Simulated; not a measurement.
# Th6Ga4, PBE: a self-consistent calculation at fixed positions

Program: an electronic-structure code (development build), plane waves with its own PAW datasets. The cell is strained, with displaced atoms. It was generated, and needn't be a real material.

## Input

Lengths are in Å, energies in eV and positions fractional. Keys for the starting density, mixing and convergence are left out.

```yaml
crystal:
  lattice:
    - [8.36361, -0.022311, -0.077675]
    - [-0.022311, 8.138744, 0.096024]
    - [-0.041012, 0.050701, 4.257671]
  atoms:
    - { symbol: Th, position: [0.018996, 0.967195, 0.038733] }
    - { symbol: Th, position: [0.498397, 0.49893, 0.00494] }
    - { symbol: Ga, position: [0.383434, 0.872188, 0.024847] }
    - { symbol: Ga, position: [0.123231, 0.381649, 0.012598] }
    - { symbol: Ga, position: [0.608681, 0.149016, 0.996508] }
    - { symbol: Ga, position: [0.885925, 0.60127, 0.057524] }
    - { symbol: Th, position: [0.177924, 0.698054, 0.584645] }
    - { symbol: Th, position: [0.309178, 0.206287, 0.485748] }
    - { symbol: Th, position: [0.833025, 0.293963, 0.52642] }
    - { symbol: Th, position: [0.701473, 0.844598, 0.49073] }
kpoints:
  mp_grid: { grid: [2, 3, 4], shift: [0.5, 0.5, 0.0] }
magnetization:
  spin_polarized: false
scf:
  occupations: { method: fermi_dirac }
  lower_state_search: "off"
hamiltonian:
  pseudopotentials: { kind: paw }
  xc: pbe
basis:
  ecutwfc: 420
```

## Result

- Free energy: -94537.0105 eV per cell, -9453.7011 eV per atom (its zero depends on the PAW datasets)
- Energy extrapolated to zero smearing: -94536.7945 eV per cell
- Valence electrons: 124
- k-points at the start of the run: 12
- Spin: not polarised

Electrons near each atom are the smooth valence density's integral over a sphere (radii in Å: Th 1.40, Ga 1.40). The spheres may overlap, only waves up to 11 Å⁻¹ are summed, and the values aren't ionic charges.

| Atom | Electrons |
|---|---|
| Th 1 | 8.62 |
| Th 2 | 8.51 |
| Ga 3 | 12.04 |
| Ga 4 | 12.14 |
| Ga 5 | 12.08 |
| Ga 6 | 12.05 |
| Th 7 | 8.56 |
| Th 8 | 8.49 |
| Th 9 | 8.48 |
| Th 10 | 8.45 |

Long-wave Fourier components of the smooth valence density, as its integral over the cell times exp(-iG·r), in electrons:

| h k l | d, Å | Re | Im |
|---|---|---|---|
| 1 0 0 | 8.362 | 2.12 | -2.44 |
| 0 1 0 | 8.137 | -0.91 | -1.57 |
| 1 -1 0 | 5.847 | -13.9 | -2.07 |
| 1 1 0 | 5.817 | -10.5 | 3.56 |
| 0 0 1 | 4.256 | 29.7 | -4.41 |
| 2 0 0 | 4.181 | 0.44 | -0.18 |
| 0 2 0 | 4.069 | -5.53 | 5.55 |
| 1 0 -1 | 3.822 | -4.47 | -0.99 |
| 0 1 1 | 3.809 | -2.89 | 0.29 |
| 1 0 1 | 3.765 | -0.27 | -3.91 |
| 0 1 -1 | 3.735 | -5.12 | 0.42 |
| 2 -1 0 | 3.727 | 11.8 | -2.05 |
| 2 1 0 | 3.711 | -14.4 | -1.07 |
| 1 -2 0 | 3.666 | -10.7 | -0.17 |

This state isn't known to be the ground state.
